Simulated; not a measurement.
# Li4Se2, a composed functional: a self-consistent calculation at fixed positions

Program: an electronic-structure code (development build), plane waves with its own PAW datasets. The cell is a crystal's, with a point defect. It was generated, and needn't be a real material.

## Input

Lengths are in Å, energies in eV and positions fractional. Keys for the starting density, mixing and convergence are left out.

```yaml
crystal:
  lattice:
    - [-2.902752, -0.050617, 2.782094]
    - [3.033763, 0.027257, 2.913105]
    - [0.077874, 6.003192, -0.02336]
  atoms:
    - { symbol: Li, position: [0.04217, 0.021288, 0.013543] }
    - { symbol: Se, position: [0.47776, 0.472107, 0.495101] }
    - { symbol: Li, position: [0.965063, 0.564382, 0.242009] }
    - { symbol: Li, position: [0.466612, 0.997686, 0.762414] }
    - { symbol: Li, position: [0.008878, 0.508471, 0.757476] }
    - { symbol: Se, position: [0.483549, 0.977185, 0.242911] }
kpoints:
  mp_grid: { grid: [5, 4, 3], shift: [0.0, 0.5, 0.5] }
magnetization:
  spin_polarized: false
scf:
  occupations: { method: gaussian, width: 0.0373 }
  lower_state_search: "off"
hamiltonian:
  pseudopotentials: { kind: paw }
  xc:
    exchange: { pbe: { weight: 1.0, kappa: 0.554, mu: 0.1778 } }
    correlation: pbesol
basis:
  ecutwfc: 420
```

## Result

- Free energy: -11717.6670 eV per cell, -1952.9445 eV per atom (its zero depends on the PAW datasets)
- Energy extrapolated to zero smearing: -11717.6662 eV per cell
- Valence electrons: 44
- k-points at the start of the run: 30
- Spin: not polarised

Electrons near each atom are the smooth valence density's integral over a sphere (radii in Å: Li 1.40, Se 1.40). The spheres may overlap, only waves up to 11 Å⁻¹ are summed, and the values aren't ionic charges.

| Atom | Electrons |
|---|---|
| Li 1 | 3.06 |
| Se 2 | 15.14 |
| Li 3 | 2.81 |
| Li 4 | 2.74 |
| Li 5 | 2.76 |
| Se 6 | 15.09 |

Long-wave Fourier components of the smooth valence density, as its integral over the cell times exp(-iG·r), in electrons:

| h k l | d, Å | Re | Im |
|---|---|---|---|
| 0 0 1 | 6.002 | -10.7 | -12.5 |
| 0 1 0 | 4.202 | 0.23 | 0.33 |
| 1 0 0 | 4.016 | -21.1 | -3.79 |
| 0 1 1 | 3.462 | 16.5 | -7.81 |
| 0 1 -1 | 3.423 | 11.8 | 11.7 |
| 1 0 -1 | 3.376 | 13.2 | -8.88 |
| 1 0 1 | 3.301 | 12.3 | 10.8 |
| 0 0 2 | 3.001 | -3.55 | -0.51 |
| 1 -1 0 | 2.965 | -3.20 | -1.64 |
| 1 1 0 | 2.845 | -3.75 | 0.15 |
| 1 -1 -1 | 2.687 | -8.74 | -7.54 |
| 1 -1 1 | 2.631 | -9.25 | 7.46 |
| 1 1 -1 | 2.580 | -6.54 | -11.1 |
| 1 1 1 | 2.562 | -10.2 | 3.56 |

This state isn't known to be the ground state.
